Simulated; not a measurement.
# Pr4Mn8Si8H, PBEsol: a self-consistent calculation at fixed positions

Program: an electronic-structure code (development build), plane waves with its own PAW datasets. The cell is a crystal's, with a point defect. It was generated, and needn't be a real material.

## Input

Lengths are in Å, energies in eV and positions fractional. Keys for the starting density, mixing and convergence are left out.

```yaml
crystal:
  lattice:
    - [-0.019145, 7.835488, -0.020856]
    - [7.846575, -0.019145, -0.011227]
    - [1.964226, 1.967774, -5.136578]
  atoms:
    - { symbol: Pr, position: [0.029586, 0.978897, 0.972179] }
    - { symbol: Pr, position: [0.998163, 0.500808, 0.993366] }
    - { symbol: Pr, position: [0.481388, 0.009229, 0.016781] }
    - { symbol: Pr, position: [0.540651, 0.511085, 0.974284] }
    - { symbol: Mn, position: [0.357798, 0.151845, 0.487797] }
    - { symbol: Mn, position: [0.361345, 0.633482, 0.475626] }
    - { symbol: Mn, position: [0.882337, 0.146471, 0.500711] }
    - { symbol: Mn, position: [0.856395, 0.610835, 0.513902] }
    - { symbol: Mn, position: [0.113499, 0.388208, 0.487017] }
    - { symbol: Mn, position: [0.112394, 0.857323, 0.515335] }
    - { symbol: Mn, position: [0.626214, 0.378248, 0.493886] }
    - { symbol: Mn, position: [0.635572, 0.891663, 0.448389] }
    - { symbol: Si, position: [0.201461, 0.21257, 0.204477] }
    - { symbol: Si, position: [0.188293, 0.706904, 0.254851] }
    - { symbol: Si, position: [0.692899, 0.182666, 0.237416] }
    - { symbol: Si, position: [0.683411, 0.672141, 0.244798] }
    - { symbol: Si, position: [0.332189, 0.326094, 0.758072] }
    - { symbol: Si, position: [0.293342, 0.809856, 0.774694] }
    - { symbol: Si, position: [0.816063, 0.298896, 0.737821] }
    - { symbol: Si, position: [0.800227, 0.811135, 0.765206] }
    - { symbol: H, position: [0.111387, 0.093724, 0.508556] }
kpoints:
  mp_grid: { grid: [3, 3, 4], shift: [0.5, 0.0, 0.0] }
magnetization:
  spin_polarized: false
scf:
  occupations: { method: fermi_dirac, width: 0.0591 }
  lower_state_search: "off"
hamiltonian:
  pseudopotentials: { kind: paw }
  xc: pbesol
basis:
  ecutwfc: 420
```

## Result

- Free energy: -63308.8366 eV per cell, -3014.7065 eV per atom (its zero depends on the PAW datasets)
- Energy extrapolated to zero smearing: -63308.4773 eV per cell
- Valence electrons: 205
- k-points at the start of the run: 19
- Spin: not polarised

Electrons near each atom are the smooth valence density's integral over a sphere (radii in Å: Pr 1.40, Mn 1.40, Si 1.40, H 0.66). The spheres may overlap, only waves up to 11 Å⁻¹ are summed, and the values aren't ionic charges.

| Atom | Electrons |
|---|---|
| Pr 1 | 10.59 |
| Pr 2 | 10.52 |
| Pr 3 | 10.53 |
| Pr 4 | 10.57 |
| Mn 5 | 14.81 |
| Mn 6 | 14.96 |
| Mn 7 | 15.05 |
| Mn 8 | 14.92 |
| Mn 9 | 14.88 |
| Mn 10 | 15.05 |
| Mn 11 | 15.07 |
| Mn 12 | 14.76 |
| Si 13 | 4.00 |
| Si 14 | 4.17 |
| Si 15 | 3.82 |
| Si 16 | 3.95 |
| Si 17 | 3.88 |
| Si 18 | 3.69 |
| Si 19 | 4.20 |
| Si 20 | 3.73 |
| H 21 | 0.73 |

Long-wave Fourier components of the smooth valence density, as its integral over the cell times exp(-iG·r), in electrons:

| h k l | d, Å | Re | Im |
|---|---|---|---|
| 0 1 0 | 7.322 | -4.41 | -1.07 |
| 1 0 0 | 7.307 | 3.94 | 0.10 |
| 1 -1 0 | 5.558 | -1.51 | -6.88 |
| 1 0 1 | 5.166 | -4.09 | 6.35 |
| 0 1 1 | 5.162 | 4.73 | 1.79 |
| 0 0 1 | 5.128 | -65.7 | -3.63 |
| 1 1 1 | 4.880 | -1.32 | 3.92 |
| 1 1 0 | 4.856 | 0.52 | -3.56 |
| 1 -1 1 | 3.772 | 8.71 | -1.21 |
| 1 -1 -1 | 3.766 | -6.68 | -7.81 |
| 0 2 1 | 3.668 | 24.2 | 2.01 |
| 2 0 1 | 3.666 | 19.8 | -1.10 |
| 0 2 0 | 3.661 | 14.7 | 0.34 |
| 2 0 0 | 3.653 | 12.8 | -5.44 |

This state isn't known to be the ground state.
